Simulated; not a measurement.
# Pb4O2F2Cl2, PBE0: a self-consistent calculation at fixed positions

Program: an electronic-structure code (development build), plane waves with its own PAW datasets. The cell matches entry 9012904 of the Crystallography Open Database, at 1.033 times its volume per atom.

## Input

Lengths are in Å, energies in eV and positions fractional. Keys for the starting density, mixing and convergence are left out.

```yaml
crystal:
  lattice:
    - [-5.792041, 0.0, 0.0]
    - [0.0, -5.792041, 0.0]
    - [0.0, 2.89602, 6.348873]
  atoms:
    - { symbol: Pb, position: [0.7771, 0.89635, 0.2927] }
    - { symbol: Pb, position: [0.2229, 0.39635, 0.2927] }
    - { symbol: Pb, position: [0.7771, 0.60365, 0.7073] }
    - { symbol: Pb, position: [0.2229, 0.10365, 0.7073] }
    - { symbol: O, position: [0.0, 0.25, 0.5] }
    - { symbol: O, position: [0.0, 0.75, 0.5] }
    - { symbol: F, position: [0.5, 0.25, 0.5] }
    - { symbol: F, position: [0.5, 0.75, 0.5] }
    - { symbol: Cl, position: [0.7742, 0.25, 0.0] }
    - { symbol: Cl, position: [0.2258, 0.75, 0.0] }
kpoints:
  mp_grid: { grid: [2, 2, 2], shift: [0, 0, 0] }
magnetization:
  spin_polarized: false
scf:
  occupations: { method: fermi_dirac }
hamiltonian:
  pseudopotentials: { kind: paw }
  xc: pbe0
basis:
  ecutwfc: 420
```

## Result

The hybrid ran on the mesh above. Its free energy and density were then corrected to a 3×4×3 mesh, by adding the change that a PBE run showed between the two meshes.

- Free energy: -52544.6745 eV per cell, -5254.4674 eV per atom (its zero depends on the PAW datasets)
- Valence electrons: 96
- k-points at the start of the run: 6
- Spin: not polarised

Electrons near each atom are the smooth valence density's integral over a sphere (radii in Å: Pb 1.40, O 0.95, F 0.96, Cl 1.28). The spheres may overlap, only waves up to 11 Å⁻¹ are summed, and the values aren't ionic charges.

| Atom | Electrons |
|---|---|
| Pb 1 | 11.80 |
| Pb 2 | 11.80 |
| Pb 3 | 11.80 |
| Pb 4 | 11.80 |
| O 5 | 5.66 |
| O 6 | 5.66 |
| F 7 | 6.72 |
| F 8 | 6.72 |
| Cl 9 | 6.20 |
| Cl 10 | 6.20 |

Long-wave Fourier components of the smooth valence density, as its integral over the cell times exp(-iG·r), in electrons:

| h k l | d, Å | Re | Im |
|---|---|---|---|
| 0 0 1 | 6.349 | -25.0 | 0.00 |
| 1 0 0 | 5.792 | 7.53 | 0.00 |
| 1 0 1 | 4.279 | 1.63 | 0.00 |
| 1 0 -1 | 4.279 | 1.63 | 0.00 |
| 1 1 -1 | 3.898 | -12.8 | 0.00 |
| 1 -1 1 | 3.898 | 12.8 | 0.00 |
| 1 1 0 | 3.898 | -12.8 | 0.00 |
| 1 -1 0 | 3.898 | 12.8 | 0.00 |
| 0 0 2 | 3.174 | 1.28 | 0.00 |
| 1 1 1 | 2.943 | 33.5 | 0.00 |
| 1 1 -2 | 2.943 | 33.5 | 0.00 |
| 1 -1 2 | 2.943 | -33.5 | 0.00 |
| 1 -1 -1 | 2.943 | -33.5 | 0.00 |
| 0 2 -1 | 2.896 | -15.8 | 0.00 |

This state isn't known to be the ground state.
